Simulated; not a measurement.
# Al4Pt4Sr4, PBE: a self-consistent calculation at fixed positions

Program: an electronic-structure code (development build), plane waves with its own PAW datasets. The cell is a known structure type with other elements put in, then strained and with its atoms displaced. It was generated, and needn't be a real material.

## Input

Lengths are in Å, energies in eV and positions fractional. Keys for the starting density, mixing and convergence are left out.

```yaml
crystal:
  lattice:
    - [7.35998, 0.020799, 0.10178]
    - [0.012907, 4.500211, -0.07212]
    - [0.109902, -0.125496, 7.82586]
  atoms:
    - { symbol: Al, position: [0.148506, 0.243297, 0.058209] }
    - { symbol: Al, position: [0.340047, 0.721187, 0.552856] }
    - { symbol: Al, position: [0.648904, 0.251257, 0.4114] }
    - { symbol: Al, position: [0.860081, 0.74787, 0.95184] }
    - { symbol: Pt, position: [0.25944, 0.277528, 0.380875] }
    - { symbol: Pt, position: [0.195027, 0.774786, 0.865143] }
    - { symbol: Pt, position: [0.789654, 0.206021, 0.11997] }
    - { symbol: Pt, position: [0.708688, 0.720769, 0.600142] }
    - { symbol: Sr, position: [0.040907, 0.239775, 0.672598] }
    - { symbol: Sr, position: [0.480506, 0.783349, 0.194503] }
    - { symbol: Sr, position: [0.535718, 0.206481, 0.82019] }
    - { symbol: Sr, position: [0.986119, 0.728975, 0.320392] }
kpoints:
  mp_grid: { grid: [3, 4, 3], shift: [0.0, 0.0, 0.0] }
magnetization:
  spin_polarized: false
scf:
  occupations: { method: fermi_dirac }
  lower_state_search: "off"
hamiltonian:
  pseudopotentials: { kind: paw }
  xc: pbe
basis:
  ecutwfc: 420
```

## Result

- Free energy: -66427.4901 eV per cell, -5535.6242 eV per atom (its zero depends on the PAW datasets)
- Energy extrapolated to zero smearing: -66427.3632 eV per cell
- Valence electrons: 124
- k-points at the start of the run: 19
- Spin: not polarised

Electrons near each atom are the smooth valence density's integral over a sphere (radii in Å: Al 1.40, Pt 1.40, Sr 1.40). The spheres may overlap, only waves up to 11 Å⁻¹ are summed, and the values aren't ionic charges.

| Atom | Electrons |
|---|---|
| Al 1 | 2.12 |
| Al 2 | 2.20 |
| Al 3 | 2.16 |
| Al 4 | 2.19 |
| Pt 5 | 17.12 |
| Pt 6 | 17.07 |
| Pt 7 | 17.13 |
| Pt 8 | 16.98 |
| Sr 9 | 8.24 |
| Sr 10 | 8.18 |
| Sr 11 | 8.13 |
| Sr 12 | 8.23 |

Long-wave Fourier components of the smooth valence density, as its integral over the cell times exp(-iG·r), in electrons:

| h k l | d, Å | Re | Im |
|---|---|---|---|
| 0 0 1 | 7.821 | -3.41 | -1.55 |
| 1 0 0 | 7.358 | 4.70 | -0.80 |
| 1 0 1 | 5.435 | 3.90 | 1.62 |
| 1 0 -1 | 5.285 | -0.34 | 1.84 |
| 0 1 0 | 4.498 | 3.60 | 0.43 |
| 0 1 -1 | 3.955 | 24.7 | -2.40 |
| 0 0 2 | 3.910 | -8.48 | 1.20 |
| 1 1 0 | 3.849 | -1.71 | 0.46 |
| 0 1 1 | 3.846 | -6.02 | -1.41 |
| 1 -1 0 | 3.827 | 0.19 | 2.88 |
| 2 0 0 | 3.679 | -24.9 | -9.90 |
| 1 -1 1 | 3.496 | -25.2 | -2.55 |
| 1 0 2 | 3.494 | 42.4 | 7.37 |
| 1 1 -1 | 3.471 | 29.7 | 2.05 |

This state isn't known to be the ground state.
